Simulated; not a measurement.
# RuO3Fe2, a composed functional: a self-consistent calculation at fixed positions

Program: an electronic-structure code (development build), plane waves with its own PAW datasets. The cell is a known structure type with other elements put in, then strained and with its atoms displaced. It was generated, and needn't be a real material.

## Input

Lengths are in Å, energies in eV and positions fractional. Keys for the starting density, mixing and convergence are left out.

```yaml
crystal:
  lattice:
    - [2.84247, -0.000261, -0.002307]
    - [-1.421462, 2.464019, 6.1e-05]
    - [-0.005889, -0.00322, 7.260904]
  atoms:
    - { symbol: Ru, position: [0.001884, 0.995187, 0.5009], spin: 2.0 }
    - { symbol: O, position: [0.338044, 0.675508, 0.663537] }
    - { symbol: O, position: [0.664374, 0.328348, 0.329755] }
    - { symbol: O, position: [0.988379, 0.983677, 0.001525] }
    - { symbol: Fe, position: [0.325302, 0.673326, 0.168919], spin: 4.0 }
    - { symbol: Fe, position: [0.671739, 0.330872, 0.836812], spin: 4.0 }
kpoints:
  mp_grid: { grid: [4, 4, 2], shift: [0, 0, 0] }
magnetization:
  spin_polarized: true
scf:
  occupations: { method: fermi_dirac }
  lower_state_search: full
hamiltonian:
  pseudopotentials: { kind: paw }
  xc:
    exchange: hjs_pbesol
    correlation: pbesol
    exx: { coeff: 0.167, omega: 0.189 }
basis:
  ecutwfc: 420
```

## Result

The hybrid ran on the mesh above. Its free energy and density were then corrected to a 7×7×3 mesh, by adding the change that a PBEsol run showed between the two meshes.

- Free energy: -16418.8648 eV per cell, -2736.4775 eV per atom (its zero depends on the PAW datasets)
- Valence electrons: 66
- k-points at the start of the run: 20
- Spin: collinear
- Total spin moment of the cell: about 0.1 μB

Electrons near each atom are the smooth valence density's integral over a sphere (radii in Å: Ru 1.40, O 0.95, Fe 1.40). The spheres may overlap, only waves up to 11 Å⁻¹ are summed, and the values aren't ionic charges. The spin moments are the program's own, from other spheres that don't overlap.

| Atom | Electrons | Spin moment, μB |
|---|---|---|
| Ru 1 | 15.99 | -0.04 |
| O 2 | 5.89 | 0.08 |
| O 3 | 5.90 | -0.10 |
| O 4 | 5.85 | 0.00 |
| Fe 5 | 16.22 | -3.26 |
| Fe 6 | 16.11 | 3.21 |

Long-wave Fourier components of the smooth valence density, as its integral over the cell times exp(-iG·r), in electrons:

| h k l | d, Å | Re | Im |
|---|---|---|---|
| 0 0 1 | 7.261 | 0.49 | -0.36 |
| 0 0 2 | 3.630 | -1.07 | 0.04 |
| 0 1 0 | 2.464 | -1.30 | 0.76 |
| 1 -1 0 | 2.462 | -3.47 | -0.69 |
| 1 0 0 | 2.462 | -1.58 | 0.13 |
| 0 0 3 | 2.420 | -16.4 | 1.59 |
| 0 1 -1 | 2.334 | -15.7 | -0.19 |
| 1 0 -1 | 2.333 | 3.04 | 0.69 |
| 1 -1 -1 | 2.333 | -15.8 | -0.71 |
| 0 1 1 | 2.333 | 2.41 | -0.22 |
| 1 -1 1 | 2.331 | 1.19 | 0.17 |
| 1 0 1 | 2.330 | -15.9 | 0.64 |
| 0 1 -2 | 2.040 | -3.21 | 0.67 |
| 1 0 -2 | 2.039 | 32.4 | 0.76 |

This state isn't known to be the ground state.
